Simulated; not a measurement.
# O7Sb2Ti2, LDA +U: a self-consistent calculation at fixed positions

Program: an electronic-structure code (development build), plane waves with its own PAW datasets. The cell is a known structure type with other elements put in, at an estimated volume. It was generated, and needn't be a real material.

## Input

Lengths are in Å, energies in eV and positions fractional. Keys for the starting density, mixing and convergence are left out.

```yaml
crystal:
  lattice:
    - [3.424613, 4.424846, 0.0]
    - [3.424613, -4.424846, 0.0]
    - [1.188118, 0.0, -4.80817]
  atoms:
    - { symbol: O, position: [0.395, 0.065, 0.292] }
    - { symbol: O, position: [0.935, 0.605, 0.708] }
    - { symbol: O, position: [0.605, 0.935, 0.708] }
    - { symbol: O, position: [0.065, 0.395, 0.292] }
    - { symbol: Sb, position: [0.23, 0.23, 0.108] }
    - { symbol: Sb, position: [0.77, 0.77, 0.892] }
    - { symbol: O, position: [0.406, 0.406, 0.761] }
    - { symbol: O, position: [0.594, 0.594, 0.239] }
    - { symbol: O, position: [0.0, 0.0, 0.0] }
    - { symbol: Ti, position: [0.303, 0.697, 0.5] }
    - { symbol: Ti, position: [0.697, 0.303, 0.5] }
kpoints:
  mp_grid: { grid: [4, 4, 4], shift: [0.5, 0.5, 0.5] }
magnetization:
  spin_polarized: false
scf:
  occupations: { method: fermi_dirac, width: 0.0339 }
  lower_state_search: "off"
hamiltonian:
  pseudopotentials: { kind: paw }
  xc: lda
  hubbard:
    projectors: all-electron-ortho-atomic
    sites: [{ species: Ti, l: d, u: 6.32, j: 0.79 }]
basis:
  ecutwfc: 420
```

## Result

- Free energy: -21446.4426 eV per cell, -1949.6766 eV per atom (its zero depends on the PAW datasets)
- Energy extrapolated to zero smearing: -21446.4318 eV per cell
- Valence electrons: 96
- k-points at the start of the run: 20
- Spin: not polarised

Electrons near each atom are the smooth valence density's integral over a sphere (radii in Å: O 0.95, Sb 1.40, Ti 1.40). The spheres may overlap, only waves up to 11 Å⁻¹ are summed, and the values aren't ionic charges.

| Atom | Electrons |
|---|---|
| O 1 | 5.88 |
| O 2 | 5.88 |
| O 3 | 5.88 |
| O 4 | 5.88 |
| Sb 5 | 15.24 |
| Sb 6 | 15.24 |
| O 7 | 5.78 |
| O 8 | 5.78 |
| O 9 | 5.99 |
| Ti 10 | 10.97 |
| Ti 11 | 10.97 |

Eigenvalues of the Hubbard occupation matrices (for one spin):

- Ti 10 3d: 0.05 0.06 0.10 0.14 0.88
- Ti 11 3d: 0.05 0.06 0.10 0.14 0.88

Long-wave Fourier components of the smooth valence density, as its integral over the cell times exp(-iG·r), in electrons:

| h k l | d, Å | Re | Im |
|---|---|---|---|
| 0 1 0 | 5.316 | -5.77 | 0.00 |
| 1 0 0 | 5.316 | -5.77 | 0.00 |
| 0 0 1 | 4.808 | -0.28 | 0.00 |
| 1 -1 0 | 4.425 | 13.4 | 0.00 |
| 0 1 1 | 3.964 | -5.46 | 0.00 |
| 1 0 1 | 3.964 | -5.46 | 0.00 |
| 1 1 0 | 3.325 | -12.6 | 0.00 |
| 0 1 -1 | 3.268 | 26.3 | 0.00 |
| 1 0 -1 | 3.268 | 26.3 | 0.00 |
| 1 -1 1 | 3.256 | 34.2 | 0.00 |
| 1 -1 -1 | 3.256 | 34.2 | 0.00 |
| 1 1 1 | 3.105 | -34.5 | 0.00 |
| 1 -2 0 | 2.696 | 8.75 | 0.00 |
| 2 -1 0 | 2.696 | 8.75 | 0.00 |

This state isn't known to be the ground state.
